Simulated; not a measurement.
# P3Ag3Ca3, PBE: a self-consistent calculation at fixed positions

Program: an electronic-structure code (development build), plane waves with its own PAW datasets. The cell is strained, with displaced atoms. It was generated, and needn't be a real material.

## Input

Lengths are in Å, energies in eV and positions fractional. Keys for the starting density, mixing and convergence are left out.

```yaml
crystal:
  lattice:
    - [7.034908, 0.005933, -0.002714]
    - [-3.512316, 6.10268, 0.044657]
    - [-0.001608, 0.029623, 4.185531]
  atoms:
    - { symbol: P, position: [0.315734, 0.648499, 0.008954] }
    - { symbol: P, position: [0.658048, 0.354241, 0.01433] }
    - { symbol: Ag, position: [0.258596, 0.999416, 0.953761] }
    - { symbol: Ag, position: [0.765964, 0.737548, 0.017765] }
    - { symbol: Ag, position: [0.993271, 0.245419, 0.992656] }
    - { symbol: Ca, position: [0.552245, 0.948152, 0.509551] }
    - { symbol: Ca, position: [0.420509, 0.406145, 0.503381] }
    - { symbol: Ca, position: [0.971247, 0.565901, 0.547943] }
    - { symbol: P, position: [0.98854, 0.963052, 0.434486] }
kpoints:
  mp_grid: { grid: [3, 3, 4], shift: [0.0, 0.5, 0.5] }
magnetization:
  spin_polarized: false
scf:
  occupations: { method: fermi_dirac }
  lower_state_search: "off"
hamiltonian:
  pseudopotentials: { kind: paw }
  xc: pbe
basis:
  ecutwfc: 420
```

## Result

- Free energy: -30495.3614 eV per cell, -3388.3735 eV per atom (its zero depends on the PAW datasets)
- Energy extrapolated to zero smearing: -30495.3608 eV per cell
- Valence electrons: 102
- k-points at the start of the run: 18
- Spin: not polarised

Electrons near each atom are the smooth valence density's integral over a sphere (radii in Å: P 1.39, Ag 1.40, Ca 1.40). The spheres may overlap, only waves up to 11 Å⁻¹ are summed, and the values aren't ionic charges.

| Atom | Electrons |
|---|---|
| P 1 | 4.53 |
| P 2 | 4.62 |
| Ag 3 | 18.11 |
| Ag 4 | 18.28 |
| Ag 5 | 18.06 |
| Ca 6 | 8.49 |
| Ca 7 | 8.54 |
| Ca 8 | 8.59 |
| P 9 | 4.56 |

Long-wave Fourier components of the smooth valence density, as the integral over the cell of the density times exp(-iG·r), in electrons:

| h k l | d, Å | Re | Im |
|---|---|---|---|
| 0 1 0 | 6.105 | 8.53 | 2.36 |
| 1 0 0 | 6.100 | 11.0 | 0.81 |
| 1 -1 0 | 6.091 | 10.9 | -4.30 |
| 0 0 1 | 4.185 | 27.3 | 4.41 |
| 1 1 0 | 3.526 | -16.0 | -19.4 |
| 1 -2 0 | 3.520 | -16.4 | -13.0 |
| 2 -1 0 | 3.517 | -10.4 | 17.3 |
| 0 1 1 | 3.475 | 13.9 | 0.44 |
| 1 -1 -1 | 3.462 | 8.45 | 2.75 |
| 1 0 1 | 3.461 | 20.7 | 1.44 |
| 1 0 -1 | 3.441 | 10.3 | -0.29 |
| 1 -1 1 | 3.437 | 15.7 | -5.79 |
| 0 1 -1 | 3.429 | 10.8 | -3.41 |
| 0 2 0 | 3.053 | -1.51 | 2.78 |

This state isn't known to be the ground state.
